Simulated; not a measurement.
# Ir4Ho4Te4, PBE: a self-consistent calculation at fixed positions

Program: an electronic-structure code (development build), plane waves with its own PAW datasets. The cell is disordered. It was generated, and needn't be a real material.

## Input

Lengths are in Å, energies in eV and positions fractional. Keys for the starting density, mixing and convergence are left out.

```yaml
crystal:
  lattice:
    - [7.12188, 1.050121, 0.030563]
    - [-0.340295, 6.932589, 0.932061]
    - [0.695082, -0.668946, 6.307726]
  atoms:
    - { symbol: Ir, position: [0.708538, 0.585652, 0.016381] }
    - { symbol: Ir, position: [0.357435, 0.622518, 0.853992] }
    - { symbol: Ir, position: [0.99357, 0.494902, 0.482895] }
    - { symbol: Ir, position: [0.639604, 0.306078, 0.599508] }
    - { symbol: Ho, position: [0.337248, 0.058808, 0.922031] }
    - { symbol: Ho, position: [0.440791, 0.984678, 0.41646] }
    - { symbol: Ho, position: [0.824355, 0.974354, 0.103912] }
    - { symbol: Ho, position: [0.02944, 0.879402, 0.635931] }
    - { symbol: Te, position: [0.673526, 0.69027, 0.611574] }
    - { symbol: Te, position: [0.055954, 0.415192, 0.898159] }
    - { symbol: Te, position: [0.457665, 0.366164, 0.194946] }
    - { symbol: Te, position: [0.084621, 0.184232, 0.302434] }
kpoints:
  mp_grid: { grid: [3, 3, 3], shift: [0.0, 0.0, 0.5] }
magnetization:
  spin_polarized: false
scf:
  occupations: { method: fermi_dirac }
  lower_state_search: "off"
hamiltonian:
  pseudopotentials: { kind: paw }
  xc: pbe
basis:
  ecutwfc: 420
```

## Result

- Free energy: -120927.1729 eV per cell, -10077.2644 eV per atom (its zero depends on the PAW datasets)
- Energy extrapolated to zero smearing: -120925.7703 eV per cell
- Valence electrons: 216
- k-points at the start of the run: 14
- Spin: not polarised

Electrons near each atom are the smooth valence density's integral over a sphere (radii in Å: Ir 1.40, Ho 1.40, Te 1.40). The spheres may overlap, only waves up to 11 Å⁻¹ are summed, and the values aren't ionic charges.

| Atom | Electrons |
|---|---|
| Ir 1 | 15.84 |
| Ir 2 | 15.77 |
| Ir 3 | 15.92 |
| Ir 4 | 15.60 |
| Ho 5 | 19.02 |
| Ho 6 | 19.11 |
| Ho 7 | 18.96 |
| Ho 8 | 19.02 |
| Te 9 | 14.28 |
| Te 10 | 14.12 |
| Te 11 | 14.12 |
| Te 12 | 14.43 |

Long-wave Fourier components of the smooth valence density, as its integral over the cell times exp(-iG·r), in electrons:

| h k l | d, Å | Re | Im |
|---|---|---|---|
| 1 0 0 | 7.133 | -3.14 | 2.32 |
| 0 1 0 | 6.970 | 3.02 | -2.97 |
| 0 0 1 | 6.351 | 0.48 | 10.7 |
| 1 1 0 | 5.240 | -17.4 | -13.9 |
| 1 0 1 | 4.984 | -2.53 | -3.67 |
| 1 -1 0 | 4.763 | 13.8 | -17.9 |
| 0 1 1 | 4.726 | -31.5 | -18.3 |
| 0 1 -1 | 4.663 | 20.9 | 13.7 |
| 1 0 -1 | 4.534 | -13.1 | -9.83 |
| 1 1 1 | 4.210 | 6.41 | 14.6 |
| 1 -1 1 | 3.914 | 35.7 | 6.66 |
| 1 1 -1 | 3.893 | -2.28 | -8.79 |
| 1 -1 -1 | 3.715 | 10.0 | 28.3 |
| 2 0 0 | 3.566 | 22.5 | 5.74 |

This state isn't known to be the ground state.
